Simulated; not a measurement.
# GeBaP2O8, r2SCAN: a self-consistent calculation at fixed positions

Program: an electronic-structure code (development build), plane waves with its own PAW datasets. The cell is a slab in vacuum. It was generated, and needn't be a real material.

## Input

Lengths are in Å, energies in eV and positions fractional. Keys for the starting density, mixing and convergence are left out.

```yaml
crystal:
  lattice:
    - [4.725494, 0.0, 0.0]
    - [-2.299515, 9.007456, 0.0]
    - [0.0, 0.0, 20.96493116]
  atoms:
    - { symbol: Ge, position: [0.842208, 0.087411, 0.47406316] }
    - { symbol: Ba, position: [0.598151, 0.717127, 0.55780687] }
    - { symbol: P, position: [0.335585, 0.036262, 0.57017966] }
    - { symbol: P, position: [0.891849, 0.38521, 0.54912767] }
    - { symbol: O, position: [0.180933, 0.11463, 0.51984839] }
    - { symbol: O, position: [0.496844, 0.061917, 0.42516325] }
    - { symbol: O, position: [0.610384, 0.626132, 0.42294936] }
    - { symbol: O, position: [0.067762, 0.557018, 0.52550702] }
    - { symbol: O, position: [0.835172, 0.884632, 0.45664305] }
    - { symbol: O, position: [0.600755, 0.41405, 0.57705064] }
    - { symbol: O, position: [0.829811, 0.286345, 0.49217941] }
    - { symbol: O, position: [0.604951, 0.021545, 0.54379449] }
kpoints:
  mp_grid: { grid: [4, 2, 1], shift: [0.0, 0.5, 0.0] }
magnetization:
  spin_polarized: false
scf:
  occupations: { method: fermi_dirac }
hamiltonian:
  pseudopotentials: { kind: paw }
  xc: r2scan
basis:
  ecutwfc: 500
efield:
  axis: 3
  dipole_correction: true
```

## Result

- Free energy: -16322.5045 eV per cell, -1360.2087 eV per atom (its zero depends on the PAW datasets)
- Energy extrapolated to zero smearing: -16322.2719 eV per cell
- Valence electrons: 82
- k-points at the start of the run: 4
- Spin: not polarised

Electrons near each atom are the smooth valence density's integral over a sphere (radii in Å: Ge 1.40, Ba 1.40, P 1.39, O 0.95). The spheres may overlap, only waves up to 11 Å⁻¹ are summed, and the values aren't ionic charges.

| Atom | Electrons |
|---|---|
| Ge 1 | 14.09 |
| Ba 2 | 7.31 |
| P 3 | 7.28 |
| P 4 | 7.65 |
| O 5 | 5.90 |
| O 6 | 5.40 |
| O 7 | 5.12 |
| O 8 | 5.67 |
| O 9 | 5.45 |
| O 10 | 5.76 |
| O 11 | 5.95 |
| O 12 | 6.08 |

Long-wave Fourier components of the smooth valence density, as its integral over the cell times exp(-iG·r), in electrons:

| h k l | d, Å | Re | Im |
|---|---|---|---|
| 0 0 1 | 20.965 | -76.9 | 3.17 |
| 0 0 2 | 10.482 | 63.1 | -5.41 |
| 0 1 0 | 9.008 | 14.2 | -7.82 |
| 0 1 1 | 8.276 | -13.0 | 3.53 |
| 0 1 -1 | 8.276 | -14.9 | 12.4 |
| 0 0 3 | 6.988 | -44.1 | 6.20 |
| 0 1 2 | 6.832 | 11.7 | -0.23 |
| 0 1 -2 | 6.832 | 14.7 | -16.6 |
| 0 1 3 | 5.521 | -10.5 | -1.68 |
| 0 1 -3 | 5.521 | -13.4 | 19.7 |
| 0 0 4 | 5.241 | 24.5 | -5.59 |
| 1 0 0 | 4.579 | -3.46 | 24.0 |
| 1 -1 0 | 4.563 | -1.91 | 9.77 |
| 0 1 4 | 4.530 | 9.58 | 2.13 |

This state isn't known to be the ground state.
